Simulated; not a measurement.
# As8Pr4Ag4, BLYP: a self-consistent calculation at fixed positions

Program: an electronic-structure code (development build), plane waves with its own PAW datasets. The cell is a crystal's, with a point defect. It was generated, and needn't be a real material.

## Input

Lengths are in Å, energies in eV and positions fractional. Keys for the starting density, mixing and convergence are left out.

```yaml
crystal:
  lattice:
    - [21.284173, 0.005607, -0.229484]
    - [0.001069, 4.255889, -0.014856]
    - [-0.04441, -0.015084, 4.177136]
  atoms:
    - { symbol: As, position: [0.997454, 0.254283, 0.200965] }
    - { symbol: As, position: [0.499175, 0.747511, 0.6996] }
    - { symbol: As, position: [0.500241, 0.246487, 0.298663] }
    - { symbol: As, position: [0.000126, 0.764186, 0.805442] }
    - { symbol: Pr, position: [0.117593, 0.246317, 0.724725] }
    - { symbol: Pr, position: [0.382016, 0.755969, 0.222944] }
    - { symbol: As, position: [0.614215, 0.25316, 0.75834] }
    - { symbol: Pr, position: [0.884729, 0.754906, 0.273447] }
    - { symbol: Ag, position: [0.251597, 0.246649, 0.230583] }
    - { symbol: Ag, position: [0.249578, 0.758747, 0.731855] }
    - { symbol: Ag, position: [0.748408, 0.237007, 0.286015] }
    - { symbol: Ag, position: [0.74861, 0.751604, 0.767049] }
    - { symbol: As, position: [0.338886, 0.242298, 0.722639] }
    - { symbol: As, position: [0.16228, 0.755153, 0.219591] }
    - { symbol: As, position: [0.838638, 0.242684, 0.779183] }
    - { symbol: Pr, position: [0.661687, 0.748809, 0.271802] }
kpoints:
  mp_grid: { grid: [1, 4, 4], shift: [0.0, 0.0, 0.5] }
magnetization:
  spin_polarized: false
scf:
  occupations: { method: fermi_dirac }
  lower_state_search: "off"
hamiltonian:
  pseudopotentials: { kind: paw }
  xc: blyp
basis:
  ecutwfc: 420
```

## Result

- Free energy: -97178.8305 eV per cell, -6073.6769 eV per atom (its zero depends on the PAW datasets)
- Energy extrapolated to zero smearing: -97177.8950 eV per cell
- Valence electrons: 248
- k-points at the start of the run: 8
- Spin: not polarised

Electrons near each atom are the smooth valence density's integral over a sphere (radii in Å: As 1.40, Pr 1.40, Ag 1.40). The spheres may overlap, only waves up to 11 Å⁻¹ are summed, and the values aren't ionic charges.

| Atom | Electrons |
|---|---|
| As 1 | 13.94 |
| As 2 | 13.85 |
| As 3 | 13.82 |
| As 4 | 13.94 |
| Pr 5 | 10.37 |
| Pr 6 | 10.39 |
| As 7 | 13.92 |
| Pr 8 | 10.40 |
| Ag 9 | 18.08 |
| Ag 10 | 18.08 |
| Ag 11 | 18.17 |
| Ag 12 | 18.18 |
| As 13 | 14.09 |
| As 14 | 14.10 |
| As 15 | 14.05 |
| Pr 16 | 10.53 |

Long-wave Fourier components of the smooth valence density, as its integral over the cell times exp(-iG·r), in electrons:

| h k l | d, Å | Re | Im |
|---|---|---|---|
| 1 0 0 | 21.280 | -1.08 | -0.62 |
| 2 0 0 | 10.640 | -34.5 | 0.03 |
| 3 0 0 | 7.093 | 0.01 | 3.47 |
| 4 0 0 | 5.320 | 47.6 | -1.85 |
| 5 0 0 | 4.256 | 3.18 | 3.88 |
| 0 1 0 | 4.256 | 5.41 | -7.86 |
| 0 0 1 | 4.176 | -0.40 | 8.10 |
| 1 1 0 | 4.173 | 7.39 | 4.97 |
| 1 -1 0 | 4.173 | -5.07 | -5.97 |
| 1 0 -1 | 4.115 | 21.7 | 3.78 |
| 1 0 1 | 4.082 | 9.67 | -6.83 |
| 2 1 0 | 3.952 | 2.28 | 2.13 |
| 2 -1 0 | 3.951 | -6.84 | 0.38 |
| 2 0 -1 | 3.916 | 4.54 | 1.34 |

This state isn't known to be the ground state.
